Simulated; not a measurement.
# Al12P11, PBE: a self-consistent calculation at fixed positions

Program: an electronic-structure code (development build), plane waves with its own PAW datasets. The cell is a crystal's, with a point defect. It was generated, and needn't be a real material.

## Input

Lengths are in Å, energies in eV and positions fractional. Keys for the starting density, mixing and convergence are left out.

```yaml
crystal:
  lattice:
    - [0.0, 5.50015588, 5.50015588]
    - [5.50015588, 0.0, 5.50015588]
    - [8.25023383, 8.25023383, 0.0]
  atoms:
    - { symbol: Al, position: [0.0, 0.0, 0.0] }
    - { symbol: Al, position: [0.0, 0.0, 0.333333333] }
    - { symbol: Al, position: [0.0, 0.0, 0.666666667] }
    - { symbol: Al, position: [0.0, 0.5, 0.0] }
    - { symbol: Al, position: [0.0, 0.5, 0.333333333] }
    - { symbol: Al, position: [0.0, 0.5, 0.666666667], spin: 0.25 }
    - { symbol: Al, position: [0.5, 0.0, 0.0] }
    - { symbol: Al, position: [0.5, 0.0, 0.333333333] }
    - { symbol: Al, position: [0.5, 0.0, 0.666666667], spin: 0.25 }
    - { symbol: Al, position: [0.5, 0.5, 0.0], spin: 0.25 }
    - { symbol: Al, position: [0.5, 0.5, 0.333333333] }
    - { symbol: Al, position: [0.5, 0.5, 0.666666667], spin: 0.25 }
    - { symbol: P, position: [0.125, 0.125, 0.083333333] }
    - { symbol: P, position: [0.125, 0.125, 0.416666667] }
    - { symbol: P, position: [0.125, 0.125, 0.75] }
    - { symbol: P, position: [0.125, 0.625, 0.083333333] }
    - { symbol: P, position: [0.125, 0.625, 0.416666667] }
    - { symbol: P, position: [0.125, 0.625, 0.75] }
    - { symbol: P, position: [0.625, 0.125, 0.083333333] }
    - { symbol: P, position: [0.625, 0.125, 0.416666667] }
    - { symbol: P, position: [0.625, 0.125, 0.75] }
    - { symbol: P, position: [0.625, 0.625, 0.083333333] }
    - { symbol: P, position: [0.625, 0.625, 0.416666667] }
kpoints:
  mp_grid: { grid: [3, 3, 2], shift: [0.5, 0.5, 0.0] }
magnetization:
  spin_polarized: true
scf:
  occupations: { method: fermi_dirac }
hamiltonian:
  pseudopotentials: { kind: paw }
  xc: pbe
basis:
  ecutwfc: 420
total_charge: 2
```

## Result

- Free energy: -14783.7101 eV per cell, -642.7700 eV per atom (its zero depends on the PAW datasets)
- Energy extrapolated to zero smearing: -14783.6178 eV per cell
- Valence electrons: 89
- k-points at the start of the run: 8
- Spin: collinear, with every site's spin moment under 0.01 μB

Electrons near each atom are the smooth valence density's integral over a sphere (radii in Å: Al 1.40, P 1.39). The spheres may overlap, only waves up to 11 Å⁻¹ are summed, and the values aren't ionic charges.

| Atom | Electrons |
|---|---|
| Al 1 | 2.24 |
| Al 2 | 2.24 |
| Al 3 | 2.24 |
| Al 4 | 2.24 |
| Al 5 | 2.23 |
| Al 6 | 2.00 |
| Al 7 | 2.24 |
| Al 8 | 2.23 |
| Al 9 | 2.00 |
| Al 10 | 2.01 |
| Al 11 | 2.22 |
| Al 12 | 2.00 |
| P 13 | 4.68 |
| P 14 | 4.68 |
| P 15 | 4.67 |
| P 16 | 4.67 |
| P 17 | 4.67 |
| P 18 | 4.67 |
| P 19 | 4.67 |
| P 20 | 4.67 |
| P 21 | 4.67 |
| P 22 | 4.67 |
| P 23 | 4.67 |

Long-wave Fourier components of the smooth valence density, as its integral over the cell times exp(-iG·r), in electrons:

| h k l | d, Å | Re | Im |
|---|---|---|---|
| 0 0 1 | 9.527 | 0.01 | -4.69 |
| 1 1 1 | 6.736 | -4.28 | 0.02 |
| 0 1 1 | 6.351 | 2.93 | 2.93 |
| 1 0 1 | 6.351 | 2.93 | 2.93 |
| 0 1 0 | 6.351 | 3.04 | -2.99 |
| 1 0 0 | 6.351 | 3.04 | -2.99 |
| 1 1 2 | 5.500 | -0.04 | -3.92 |
| 1 1 0 | 5.500 | -0.01 | 3.89 |
| 0 0 2 | 4.763 | 3.70 | 0.07 |
| 0 1 2 | 4.621 | -2.43 | 2.43 |
| 1 0 2 | 4.621 | -2.43 | 2.43 |
| 0 1 -1 | 4.621 | -2.40 | -2.44 |
| 1 0 -1 | 4.621 | -2.40 | -2.44 |
| 1 1 3 | 3.889 | 2.84 | -0.01 |

This state isn't known to be the ground state.
